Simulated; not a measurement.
# Sr2SbMnO6, r2SCAN +U: a self-consistent calculation at fixed positions

Program: an electronic-structure code (development build), plane waves with its own PAW datasets. The cell matches entry 2101591 of the Crystallography Open Database, at 0.977 times its volume per atom.

## Input

Lengths are in Å, energies in eV and positions fractional. Keys for the starting density, mixing and convergence are left out.

```yaml
crystal:
  lattice:
    - [-2.74164107, 2.74164107, 3.9884279]
    - [2.74164107, -2.74164107, 3.9884279]
    - [2.74164107, 2.74164107, -3.9884279]
  atoms:
    - { symbol: Sr, position: [0.258, 0.758, 0.5] }
    - { symbol: Sr, position: [0.758, 0.258, 0.5] }
    - { symbol: Sb, position: [0.001, 0.001, 0.0] }
    - { symbol: Mn, position: [0.496, 0.496, 0.0] }
    - { symbol: O, position: [0.767, 0.767, 0.0] }
    - { symbol: O, position: [0.232, 0.232, 0.0] }
    - { symbol: O, position: [0.263, 0.263, 0.482] }
    - { symbol: O, position: [0.263, 0.781, 0.0] }
    - { symbol: O, position: [0.781, 0.781, 0.518] }
    - { symbol: O, position: [0.781, 0.263, 0.0] }
kpoints:
  mp_grid: { grid: [4, 4, 5], shift: [0.0, 0.0, 0.0] }
magnetization:
  spin_polarized: false
scf:
  occupations: { method: cold, width: 0.0967 }
  lower_state_search: "off"
hamiltonian:
  pseudopotentials: { kind: paw }
  xc: r2scan
  hubbard:
    projectors: all-electron-ortho-atomic
    sites: [{ species: Mn, l: d, u_eff: 4.15 }]
basis:
  ecutwfc: 500
```

## Result

- Free energy: -20927.3182 eV per cell, -2092.7318 eV per atom (its zero depends on the PAW datasets)
- Energy extrapolated to zero smearing: -20927.3182 eV per cell
- Valence electrons: 86
- k-points at the start of the run: 27
- Spin: not polarised

Electrons near each atom are the smooth valence density's integral over a sphere (radii in Å: Sr 1.40, Sb 1.40, Mn 1.40, O 0.95). The spheres may overlap, only waves up to 11 Å⁻¹ are summed, and the values aren't ionic charges.

| Atom | Electrons |
|---|---|
| Sr 1 | 8.04 |
| Sr 2 | 8.04 |
| Sb 3 | 15.09 |
| Mn 4 | 14.63 |
| O 5 | 5.83 |
| O 6 | 5.87 |
| O 7 | 5.84 |
| O 8 | 5.84 |
| O 9 | 5.84 |
| O 10 | 5.84 |

Eigenvalues of the Hubbard occupation matrices (for one spin):

- Mn 4 3d: 0.14 0.16 0.31 1.00 1.00

Long-wave Fourier components of the smooth valence density, as the integral over the cell of the density times exp(-iG·r), in electrons:

| h k l | d, Å | Re | Im |
|---|---|---|---|
| 0 1 0 | 4.519 | 1.34 | -0.56 |
| 0 1 -1 | 4.519 | 1.34 | -0.56 |
| 1 0 0 | 4.519 | 1.34 | -0.56 |
| 1 0 -1 | 4.519 | 1.34 | -0.56 |
| 1 1 -1 | 3.988 | 19.7 | -4.08 |
| 0 0 1 | 3.877 | 20.4 | 0.00 |
| 1 -1 0 | 3.877 | 20.4 | 0.00 |
| 0 2 -1 | 2.780 | 17.8 | -0.48 |
| 1 1 0 | 2.780 | 17.8 | -0.48 |
| 1 1 -2 | 2.780 | 17.8 | -0.48 |
| 2 0 -1 | 2.780 | 17.8 | -0.48 |
| 1 -1 1 | 2.742 | 17.6 | 0.00 |
| 1 -1 -1 | 2.742 | 17.6 | 0.00 |
| 1 2 -2 | 2.393 | -3.13 | -1.14 |

A later search on this cell and these settings reached a state 17 meV per atom lower, so the state above isn't the ground state. Spin polarisation was switched off, and a magnetic state may lie much lower.
